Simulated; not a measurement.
# SGa2, r2SCAN: a self-consistent calculation at fixed positions

Program: an electronic-structure code (development build), plane waves with its own PAW datasets. The cell is a known structure type with other elements put in, at an estimated volume. It was generated, and needn't be a real material.

## Input

Lengths are in Å, energies in eV and positions fractional. Keys for the starting density, mixing and convergence are left out.

```yaml
crystal:
  lattice:
    - [4.058471, 0.0, 0.0]
    - [-2.029236, 3.514742, 0.0]
    - [0.0, 0.0, 4.008639]
  atoms:
    - { symbol: S, position: [0.0, 0.0, 0.0] }
    - { symbol: Ga, position: [0.3333, 0.6667, 0.5] }
    - { symbol: Ga, position: [0.6666, 0.3333, 0.5] }
kpoints:
  mp_grid: { grid: [5, 5, 5], shift: [0.0, 0.0, 0.0] }
magnetization:
  spin_polarized: false
scf:
  occupations: { method: fermi_dirac }
  lower_state_search: "off"
hamiltonian:
  pseudopotentials: { kind: paw }
  xc: r2scan
basis:
  ecutwfc: 500
```

## Result

- Free energy: -8485.6070 eV per cell, -2828.5357 eV per atom (its zero depends on the PAW datasets)
- Energy extrapolated to zero smearing: -8485.5876 eV per cell
- Valence electrons: 32
- k-points at the start of the run: 27
- Spin: not polarised

Electrons near each atom are the smooth valence density's integral over a sphere (radii in Å: S 1.32, Ga 1.40). The spheres may overlap, only waves up to 11 Å⁻¹ are summed, and the values aren't ionic charges.

| Atom | Electrons |
|---|---|
| S 1 | 5.14 |
| Ga 2 | 12.03 |
| Ga 3 | 12.03 |

Long-wave Fourier components of the smooth valence density, as its integral over the cell times exp(-iG·r), in electrons:

| h k l | d, Å | Re | Im |
|---|---|---|---|
| 0 0 1 | 4.009 | -16.9 | 0.00 |
| 0 1 0 | 3.515 | -6.44 | 0.00 |
| 1 0 0 | 3.515 | -6.45 | 0.00 |
| 1 -1 0 | 3.515 | -6.45 | 0.00 |
| 0 1 1 | 2.643 | 10.4 | 0.00 |
| 0 1 -1 | 2.643 | 10.4 | 0.00 |
| 1 0 1 | 2.643 | 10.5 | 0.00 |
| 1 0 -1 | 2.643 | 10.5 | 0.00 |
| 1 -1 1 | 2.643 | 10.5 | 0.00 |
| 1 -1 -1 | 2.643 | 10.5 | 0.00 |
| 1 -2 0 | 2.029 | 14.7 | 0.00 |
| 1 1 0 | 2.029 | 14.7 | 0.00 |
| 2 -1 0 | 2.029 | 14.7 | 0.01 |
| 0 0 2 | 2.004 | 14.9 | 0.00 |

This state isn't known to be the ground state.
